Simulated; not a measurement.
# O9P3KNi, a composed functional: a self-consistent calculation at fixed positions

Program: an electronic-structure code (development build), plane waves with its own PAW datasets. The cell is strained, with displaced atoms. It was generated, and needn't be a real material.

## Input

Lengths are in Å, energies in eV and positions fractional. Keys for the starting density, mixing and convergence are left out.

```yaml
crystal:
  lattice:
    - [5.090575, 2.93917, 2.364535]
    - [-5.047706, 2.916152, 2.300324]
    - [0.0015, -5.830796, 2.30169]
  atoms:
    - { symbol: O, position: [0.644901, 0.903007, 0.943041] }
    - { symbol: O, position: [0.938261, 0.636193, 0.898611] }
    - { symbol: O, position: [0.908477, 0.9524, 0.641643] }
    - { symbol: P, position: [0.480638, 0.0212, 0.894597] }
    - { symbol: P, position: [0.891918, 0.485705, 0.027129] }
    - { symbol: P, position: [0.03072, 0.886218, 0.466541] }
    - { symbol: O, position: [0.275911, 0.86015, 0.604304] }
    - { symbol: O, position: [0.626296, 0.269645, 0.862214] }
    - { symbol: O, position: [0.877566, 0.62781, 0.276488] }
    - { symbol: K, position: [0.479895, 0.479119, 0.479559] }
    - { symbol: O, position: [0.359371, 0.107087, 0.070893] }
    - { symbol: O, position: [0.072744, 0.359655, 0.091109] }
    - { symbol: O, position: [0.099127, 0.069545, 0.358788] }
    - { symbol: Ni, position: [0.989433, 0.001695, 0.998398] }
kpoints:
  mp_grid: { grid: [4, 4, 4], shift: [0.0, 0.0, 0.0] }
magnetization:
  spin_polarized: false
scf:
  occupations: { method: fermi_dirac }
  lower_state_search: "off"
hamiltonian:
  pseudopotentials: { kind: paw }
  xc: { exchange: r2scan, correlation: pbesol }
basis:
  ecutwfc: 500
```

## Result

- Free energy: -14815.1716 eV per cell, -1058.2265 eV per atom (its zero depends on the PAW datasets)
- Energy extrapolated to zero smearing: -14815.0414 eV per cell
- Valence electrons: 96
- k-points at the start of the run: 36
- Spin: not polarised

Electrons near each atom are the smooth valence density's integral over a sphere (radii in Å: O 0.95, P 1.39, K 1.40, Ni 1.38). The spheres may overlap, only waves up to 11 Å⁻¹ are summed, and the values aren't ionic charges.

| Atom | Electrons |
|---|---|
| O 1 | 6.01 |
| O 2 | 6.04 |
| O 3 | 5.90 |
| P 4 | 8.81 |
| P 5 | 9.49 |
| P 6 | 9.63 |
| O 7 | 6.01 |
| O 8 | 6.04 |
| O 9 | 6.18 |
| K 10 | 7.84 |
| O 11 | 5.85 |
| O 12 | 5.86 |
| O 13 | 5.95 |
| Ni 14 | 17.70 |

Long-wave Fourier components of the smooth valence density, as the integral over the cell of the density times exp(-iG·r), in electrons:

| h k l | d, Å | Re | Im |
|---|---|---|---|
| 1 0 0 | 5.499 | 23.2 | 2.98 |
| 0 0 1 | 5.433 | 22.3 | 2.01 |
| 0 1 0 | 5.432 | 22.7 | 1.85 |
| 1 0 -1 | 5.069 | 20.0 | 18.5 |
| 1 -1 0 | 5.069 | 18.5 | -15.5 |
| 0 1 -1 | 5.050 | 17.6 | -17.2 |
| 1 -1 1 | 3.720 | -4.33 | -5.64 |
| 1 1 -1 | 3.719 | -5.92 | -6.13 |
| 1 -1 -1 | 3.693 | -2.59 | 8.92 |
| 1 0 1 | 3.245 | 6.43 | 1.74 |
| 1 1 0 | 3.244 | 7.33 | 1.44 |
| 0 1 1 | 3.222 | 7.61 | -1.09 |
| 2 0 -1 | 3.014 | 12.8 | -0.44 |
| 2 -1 0 | 3.014 | 16.4 | 0.66 |

This state isn't known to be the ground state. Spin polarisation was switched off, and a magnetic state may lie much lower.
